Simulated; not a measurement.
# Cr2Te2, r2SCAN: a self-consistent calculation at fixed positions

Program: an electronic-structure code (development build), plane waves with its own PAW datasets. The cell is a known structure type with other elements put in, at an estimated volume. It was generated, and needn't be a real material.

## Input

Lengths are in Å, energies in eV and positions fractional. Keys for the starting density, mixing and convergence are left out.

```yaml
crystal:
  lattice:
    - [5.75406752, 2.87703376, 2.87703376]
    - [2.87703376, 5.75406752, 2.87703376]
    - [2.87703376, 2.87703376, 5.75406752]
  atoms:
    - { symbol: Cr, position: [0.0, 0.0, 0.0], spin: 4.0 }
    - { symbol: Cr, position: [0.5, 0.5, 0.5], spin: 4.0 }
    - { symbol: Te, position: [0.25, 0.25, 0.25] }
    - { symbol: Te, position: [0.75, 0.75, 0.75] }
kpoints:
  mp_grid: { grid: [5, 5, 5], shift: [0.0, 0.0, 0.0] }
magnetization:
  spin_polarized: true
scf:
  occupations: { method: fermi_dirac, width: 0.0476 }
hamiltonian:
  pseudopotentials: { kind: paw }
  xc: r2scan
basis:
  ecutwfc: 500
```

## Result

- Free energy: -20756.4902 eV per cell, -5189.1225 eV per atom (its zero depends on the PAW datasets)
- Energy extrapolated to zero smearing: -20756.4809 eV per cell
- Valence electrons: 60
- k-points at the start of the run: 19
- Spin: collinear
- Total spin moment of the cell: about 8.0 μB

Electrons near each atom are the smooth valence density's integral over a sphere (radii in Å: Cr 1.40, Te 1.40). The spheres may overlap, only waves up to 11 Å⁻¹ are summed, and the values aren't ionic charges. The spin moments are the program's own, from other spheres that don't overlap.

| Atom | Electrons | Spin moment, μB |
|---|---|---|
| Cr 1 | 12.94 | 3.87 |
| Cr 2 | 12.94 | 3.87 |
| Te 3 | 14.23 | -0.16 |
| Te 4 | 14.23 | -0.16 |

Long-wave Fourier components of the smooth valence density, as the integral over the cell of the density times exp(-iG·r), in electrons:

| h k l | d, Å | Re | Im |
|---|---|---|---|
| 0 1 1 | 3.322 | -0.53 | 0.00 |
| 1 0 1 | 3.322 | -0.53 | 0.00 |
| 1 1 0 | 3.322 | -0.53 | 0.00 |
| 2 2 2 | 3.322 | -0.53 | 0.00 |
| 1 1 2 | 2.877 | 36.3 | 0.00 |
| 1 2 1 | 2.877 | 36.3 | 0.00 |
| 2 1 1 | 2.877 | 36.3 | 0.00 |
| 0 1 -1 | 2.034 | 25.9 | 0.00 |
| 3 2 3 | 2.034 | 25.9 | 0.00 |
| 1 0 -1 | 2.034 | 25.9 | 0.00 |
| 1 -1 0 | 2.034 | 25.9 | 0.00 |
| 2 3 3 | 2.034 | 25.9 | 0.00 |
| 3 3 2 | 2.034 | 25.9 | 0.00 |
| 0 0 2 | 1.735 | 1.72 | 0.00 |

This state isn't known to be the ground state.
